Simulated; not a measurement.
# K4Br4, BLYP: a self-consistent calculation at fixed positions

Program: an electronic-structure code (development build), plane waves with its own PAW datasets. The cell is strained, with displaced atoms. It was generated, and needn't be a real material.

## Input

Lengths are in Å, energies in eV and positions fractional. Keys for the starting density, mixing and convergence are left out.

```yaml
crystal:
  lattice:
    - [8.046226, -0.009367, -0.099817]
    - [-0.005439, 4.605782, 0.066511]
    - [-0.102911, 0.118086, 8.198789]
  atoms:
    - { symbol: K, position: [0.056244, 0.735723, 0.984537] }
    - { symbol: K, position: [0.583471, 0.241411, 0.993904] }
    - { symbol: K, position: [0.906182, 0.254122, 0.48812] }
    - { symbol: K, position: [0.401177, 0.790484, 0.45813] }
    - { symbol: Br, position: [0.261069, 0.258438, 0.743871] }
    - { symbol: Br, position: [0.74093, 0.777937, 0.762677] }
    - { symbol: Br, position: [0.755725, 0.710724, 0.248452] }
    - { symbol: Br, position: [0.235059, 0.274884, 0.295693] }
kpoints:
  mp_grid: { grid: [3, 4, 3], shift: [0.5, 0.5, 0.0] }
magnetization:
  spin_polarized: false
scf:
  occupations: { method: fermi_dirac }
  lower_state_search: "off"
hamiltonian:
  pseudopotentials: { kind: paw }
  xc: blyp
basis:
  ecutwfc: 420
```

## Result

- Free energy: -17367.1898 eV per cell, -2170.8987 eV per atom (its zero depends on the PAW datasets)
- Energy extrapolated to zero smearing: -17367.1898 eV per cell
- Valence electrons: 64
- k-points at the start of the run: 18
- Spin: not polarised

Electrons near each atom are the smooth valence density's integral over a sphere (radii in Å: K 1.40, Br 1.40). The spheres may overlap, only waves up to 11 Å⁻¹ are summed, and the values aren't ionic charges.

| Atom | Electrons |
|---|---|
| K 1 | 7.81 |
| K 2 | 7.82 |
| K 3 | 7.83 |
| K 4 | 7.85 |
| Br 5 | 6.08 |
| Br 6 | 6.10 |
| Br 7 | 6.11 |
| Br 8 | 6.13 |

Long-wave Fourier components of the smooth valence density, as its integral over the cell times exp(-iG·r), in electrons:

| h k l | d, Å | Re | Im |
|---|---|---|---|
| 0 0 1 | 8.194 | -1.25 | -1.30 |
| 1 0 0 | 8.044 | 0.73 | 1.02 |
| 1 0 -1 | 5.813 | 0.45 | 3.49 |
| 1 0 1 | 5.670 | -0.40 | 3.58 |
| 0 1 0 | 4.604 | -0.13 | -0.39 |
| 0 0 2 | 4.097 | 6.77 | 8.58 |
| 0 1 1 | 4.064 | -0.42 | 4.04 |
| 2 0 0 | 4.022 | -5.37 | 1.82 |
| 1 -1 0 | 3.999 | 2.81 | -0.96 |
| 1 1 0 | 3.993 | -7.47 | 0.90 |
| 0 1 -1 | 3.966 | -2.20 | 0.27 |
| 1 0 -2 | 3.688 | -1.68 | 1.45 |
| 1 -1 -1 | 3.648 | 0.14 | -20.3 |
| 2 0 -1 | 3.647 | 2.29 | -19.3 |

This state isn't known to be the ground state.
